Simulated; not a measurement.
# Si2O6Ti2, BLYP: a self-consistent calculation at fixed positions

Program: an electronic-structure code (development build), plane waves with its own PAW datasets. The cell is a known structure type with other elements put in, at an estimated volume. It was generated, and needn't be a real material.

## Input

Lengths are in Å, energies in eV and positions fractional. Keys for the starting density, mixing and convergence are left out.

```yaml
crystal:
  lattice:
    - [2.48614143, 4.30611961, 0.0]
    - [-2.48614143, 4.30611961, 0.0]
    - [0.0, -2.87074641, 5.19010446]
  atoms:
    - { symbol: Si, position: [0.25, 0.25, 0.75] }
    - { symbol: Si, position: [0.75, 0.75, 0.25] }
    - { symbol: O, position: [0.95, 0.25, 0.75] }
    - { symbol: O, position: [0.55, 0.95, 0.75] }
    - { symbol: O, position: [0.25, 0.55, 0.75] }
    - { symbol: O, position: [0.05, 0.75, 0.25] }
    - { symbol: O, position: [0.45, 0.05, 0.25] }
    - { symbol: O, position: [0.75, 0.45, 0.25] }
    - { symbol: Ti, position: [0.0, 0.0, 0.0] }
    - { symbol: Ti, position: [0.5, 0.5, 0.5] }
kpoints:
  mp_grid: { grid: [4, 4, 4], shift: [0.0, 0.0, 0.0] }
magnetization:
  spin_polarized: false
scf:
  occupations: { method: fermi_dirac }
  lower_state_search: "off"
hamiltonian:
  pseudopotentials: { kind: paw }
  xc: blyp
basis:
  ecutwfc: 420
```

## Result

- Free energy: -9711.8320 eV per cell, -971.1832 eV per atom (its zero depends on the PAW datasets)
- Energy extrapolated to zero smearing: -9711.5720 eV per cell
- Valence electrons: 68
- k-points at the start of the run: 13
- Spin: not polarised

Electrons near each atom are the smooth valence density's integral over a sphere (radii in Å: Si 1.40, O 0.95, Ti 1.40). The spheres may overlap, only waves up to 11 Å⁻¹ are summed, and the values aren't ionic charges.

| Atom | Electrons |
|---|---|
| Si 1 | 8.18 |
| Si 2 | 8.18 |
| O 3 | 5.95 |
| O 4 | 5.95 |
| O 5 | 5.95 |
| O 6 | 5.95 |
| O 7 | 5.95 |
| O 8 | 5.95 |
| Ti 9 | 11.02 |
| Ti 10 | 11.02 |

Long-wave Fourier components of the smooth valence density, as its integral over the cell times exp(-iG·r), in electrons:

| h k l | d, Å | Re | Im |
|---|---|---|---|
| 1 0 -1 | 3.768 | 10.0 | 0.00 |
| 1 1 0 | 3.768 | 10.0 | 0.00 |
| 0 1 -1 | 3.768 | 10.0 | 0.00 |
| 1 0 1 | 2.888 | 19.5 | 0.00 |
| 0 1 1 | 2.888 | 19.5 | 0.00 |
| 1 1 -2 | 2.888 | 19.5 | 0.00 |
| 0 0 2 | 2.595 | -12.9 | 0.00 |
| 1 2 -1 | 2.486 | 2.06 | 0.00 |
| 1 -1 0 | 2.486 | 2.06 | 0.00 |
| 2 1 -1 | 2.486 | 2.06 | 0.00 |
| 1 2 0 | 2.242 | -17.7 | 0.00 |
| 1 2 -2 | 2.242 | 17.7 | 0.00 |
| 2 1 0 | 2.242 | 17.7 | 0.00 |
| 2 1 -2 | 2.242 | -17.7 | 0.00 |

This state isn't known to be the ground state.
